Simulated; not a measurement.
# Ag2Ba2Sb4, PBE: a self-consistent calculation at fixed positions

Program: an electronic-structure code (development build), plane waves with its own PAW datasets. The cell is a known structure type with other elements put in, then strained and with its atoms displaced. It was generated, and needn't be a real material.

## Input

Lengths are in Å, energies in eV and positions fractional. Keys for the starting density, mixing and convergence are left out.

```yaml
crystal:
  lattice:
    - [4.721482, -0.016145, -0.156878]
    - [-0.016145, 4.60198, -0.128154]
    - [-0.388218, -0.317137, 10.9056]
  atoms:
    - { symbol: Ag, position: [0.749817, 0.260797, 0.995495] }
    - { symbol: Ag, position: [0.2513, 0.75066, 0.005585] }
    - { symbol: Ba, position: [0.263237, 0.248289, 0.765645] }
    - { symbol: Ba, position: [0.75379, 0.741494, 0.2365] }
    - { symbol: Sb, position: [0.247642, 0.251026, 0.323479] }
    - { symbol: Sb, position: [0.73686, 0.766374, 0.672848] }
    - { symbol: Sb, position: [0.758833, 0.247524, 0.495625] }
    - { symbol: Sb, position: [0.252031, 0.761448, 0.500274] }
kpoints:
  mp_grid: { grid: [4, 4, 2], shift: [0.5, 0.5, 0.5] }
magnetization:
  spin_polarized: false
scf:
  occupations: { method: fermi_dirac }
  lower_state_search: "off"
hamiltonian:
  pseudopotentials: { kind: paw }
  xc: pbe
basis:
  ecutwfc: 420
```

## Result

- Free energy: -53017.9754 eV per cell, -6627.2469 eV per atom (its zero depends on the PAW datasets)
- Energy extrapolated to zero smearing: -53017.8627 eV per cell
- Valence electrons: 118
- k-points at the start of the run: 16
- Spin: not polarised

Electrons near each atom are the smooth valence density's integral over a sphere (radii in Å: Ag 1.40, Ba 1.40, Sb 1.40). The spheres may overlap, only waves up to 11 Å⁻¹ are summed, and the values aren't ionic charges.

| Atom | Electrons |
|---|---|
| Ag 1 | 17.91 |
| Ag 2 | 17.91 |
| Ba 3 | 7.41 |
| Ba 4 | 7.42 |
| Sb 5 | 13.16 |
| Sb 6 | 13.17 |
| Sb 7 | 13.12 |
| Sb 8 | 13.13 |

Long-wave Fourier components of the smooth valence density, as its integral over the cell times exp(-iG·r), in electrons:

| h k l | d, Å | Re | Im |
|---|---|---|---|
| 0 0 1 | 10.873 | -3.15 | -0.66 |
| 0 0 2 | 5.437 | 29.9 | 0.26 |
| 1 0 0 | 4.713 | -0.82 | -0.03 |
| 0 1 0 | 4.596 | 0.89 | -0.05 |
| 1 0 -1 | 4.437 | 9.20 | 1.35 |
| 0 1 -1 | 4.323 | 5.70 | -1.65 |
| 1 0 1 | 4.219 | -9.94 | -1.83 |
| 0 1 1 | 4.149 | -10.8 | 1.17 |
| 1 0 -2 | 3.689 | -14.9 | -0.42 |
| 0 0 3 | 3.624 | 25.9 | -0.32 |
| 0 1 -2 | 3.614 | -20.8 | 1.32 |
| 1 0 2 | 3.445 | 16.1 | 1.07 |
| 0 1 2 | 3.415 | 19.3 | -0.49 |
| 1 -1 0 | 3.307 | -19.0 | 0.54 |

This state isn't known to be the ground state.
